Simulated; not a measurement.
# V4O6, a composed functional: a self-consistent calculation at fixed positions

Program: an electronic-structure code (development build), plane waves with its own PAW datasets. The cell is strained, with displaced atoms. It was generated, and needn't be a real material.

## Input

Lengths are in Å, energies in eV and positions fractional. Keys for the starting density, mixing and convergence are left out.

```yaml
crystal:
  lattice:
    - [5.53780598, -0.02789522, -0.1112701]
    - [3.24658466, 4.38077743, -0.06918136]
    - [3.17734613, 1.61252721, 3.99239299]
  atoms:
    - { symbol: V, position: [0.09995967, 0.10519584, 0.09746998] }
    - { symbol: V, position: [0.40485129, 0.40702086, 0.38554679] }
    - { symbol: V, position: [0.89764944, 0.90291224, 0.90187732] }
    - { symbol: V, position: [0.60424907, 0.59102821, 0.60065169] }
    - { symbol: O, position: [0.69771357, 0.8048197, 0.25405566] }
    - { symbol: O, position: [0.2573877, 0.69780402, 0.79560767] }
    - { symbol: O, position: [0.80179398, 0.24492599, 0.70867232] }
    - { symbol: O, position: [0.30368489, 0.20454459, 0.74291976] }
    - { symbol: O, position: [0.74599875, 0.29993117, 0.19510343] }
    - { symbol: O, position: [0.20264425, 0.75131542, 0.30181519] }
kpoints:
  mp_grid: { grid: [4, 5, 5], shift: [0.0, 0.0, 0.0] }
magnetization:
  spin_polarized: false
scf:
  occupations: { method: fermi_dirac }
  lower_state_search: "off"
hamiltonian:
  pseudopotentials: { kind: paw }
  xc: { exchange: r2scan, correlation: pbesol }
basis:
  ecutwfc: 500
```

## Result

- Free energy: -15078.3310 eV per cell, -1507.8331 eV per atom (its zero depends on the PAW datasets)
- Energy extrapolated to zero smearing: -15078.2384 eV per cell
- Valence electrons: 88
- k-points at the start of the run: 51
- Spin: not polarised

Electrons near each atom are the smooth valence density's integral over a sphere (radii in Å: V 1.40, O 0.95). The spheres may overlap, only waves up to 11 Å⁻¹ are summed, and the values aren't ionic charges.

| Atom | Electrons |
|---|---|
| V 1 | 17.36 |
| V 2 | 17.84 |
| V 3 | 17.59 |
| V 4 | 17.80 |
| O 5 | 6.61 |
| O 6 | 6.46 |
| O 7 | 6.77 |
| O 8 | 6.53 |
| O 9 | 6.58 |
| O 10 | 6.65 |

Long-wave Fourier components of the smooth valence density, as its integral over the cell times exp(-iG·r), in electrons:

| h k l | d, Å | Re | Im |
|---|---|---|---|
| 1 1 1 | 4.629 | 0.39 | 0.24 |
| 1 0 0 | 4.179 | -0.69 | 0.54 |
| 0 1 0 | 4.082 | -0.51 | -0.61 |
| 0 0 1 | 4.057 | 0.61 | -0.43 |
| 1 1 0 | 3.716 | 21.8 | 0.03 |
| 0 1 1 | 3.630 | 20.7 | -0.59 |
| 1 0 1 | 3.618 | 20.0 | 0.81 |
| 2 1 1 | 2.753 | -33.0 | 0.95 |
| 1 2 1 | 2.702 | -32.1 | 0.18 |
| 1 1 2 | 2.650 | -32.2 | -0.64 |
| 1 0 -1 | 2.503 | 20.9 | -0.44 |
| 1 -1 0 | 2.483 | 20.7 | 0.45 |
| 0 1 -1 | 2.457 | 20.1 | -1.12 |
| 2 2 1 | 2.374 | 0.27 | 0.32 |

This state isn't known to be the ground state.
